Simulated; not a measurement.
# AlC3H5, PBE: a self-consistent calculation at fixed positions

Program: an electronic-structure code (development build), plane waves with its own PAW datasets. The system is an isolated atom, molecule or cluster in a periodic box.

## Input

Lengths are in Å, energies in eV and positions fractional. Keys for the starting density, mixing and convergence are left out.

```yaml
crystal:
  lattice:
    - [14.489687, 0.0, 0.0]
    - [0.0, 12.613861, 0.0]
    - [0.0, 0.0, 12.188793]
  atoms:
    - { symbol: Al, position: [0.65757894, 0.531280272, 0.59293968] }
    - { symbol: C, position: [0.559614115, 0.540582311, 0.540435045] }
    - { symbol: C, position: [0.461931319, 0.548073179, 0.493232115] }
    - { symbol: C, position: [0.413045805, 0.443552482, 0.500796395] }
    - { symbol: H, position: [0.466566813, 0.576914114, 0.40706032] }
    - { symbol: H, position: [0.423271636, 0.606657002, 0.535852282] }
    - { symbol: H, position: [0.34242106, 0.453207558, 0.488745816] }
    - { symbol: H, position: [0.426348776, 0.407394032, 0.576966699] }
    - { symbol: H, position: [0.438194926, 0.393342998, 0.433211392] }
kpoints:
  mp_grid: { grid: [1, 1, 1], shift: [0.0, 0.0, 0.0] }
magnetization:
  spin_polarized: false
scf:
  occupations: { method: fermi_dirac }
  lower_state_search: "off"
hamiltonian:
  pseudopotentials: { kind: paw }
  xc: pbe
total_charge: -1
basis:
  ecutwfc: 420
```

## Result

- Free energy: -1366.2471 eV per cell, -151.8052 eV per atom (its zero depends on the PAW datasets)
- Energy extrapolated to zero smearing: -1366.1144 eV per cell
- Valence electrons: 21
- k-points at the start of the run: 1
- Spin: not polarised

Electrons near each atom are the smooth valence density's integral over a sphere (radii in Å: Al 1.40, C 1.06, H 0.66). The spheres may overlap, only waves up to 11 Å⁻¹ are summed, and the values aren't ionic charges.

| Atom | Electrons |
|---|---|
| Al 1 | 2.80 |
| C 2 | 4.00 |
| C 3 | 4.67 |
| C 4 | 4.75 |
| H 5 | 0.86 |
| H 6 | 0.92 |
| H 7 | 0.95 |
| H 8 | 0.93 |
| H 9 | 0.87 |

Long-wave Fourier components of the smooth valence density, as its integral over the cell times exp(-iG·r), in electrons:

| h k l | d, Å | Re | Im |
|---|---|---|---|
| 1 0 0 | 14.490 | -16.9 | -0.95 |
| 0 1 0 | 12.614 | -18.7 | 1.08 |
| 0 0 1 | 12.189 | -18.9 | 2.34 |
| 1 1 0 | 9.514 | 13.5 | -0.17 |
| 1 -1 0 | 9.514 | 16.7 | 1.80 |
| 1 0 1 | 9.328 | 13.7 | 0.26 |
| 1 0 -1 | 9.328 | 17.3 | 2.86 |
| 0 1 1 | 8.765 | 16.4 | -2.95 |
| 0 1 -1 | 8.765 | 17.2 | 1.21 |
| 1 1 1 | 7.500 | -10.6 | 0.37 |
| 1 1 -1 | 7.500 | -14.2 | -1.33 |
| 1 -1 1 | 7.500 | -13.9 | -0.69 |
| 1 -1 -1 | 7.500 | -16.6 | -3.72 |
| 2 0 0 | 7.245 | 8.83 | 3.50 |

This state isn't known to be the ground state.
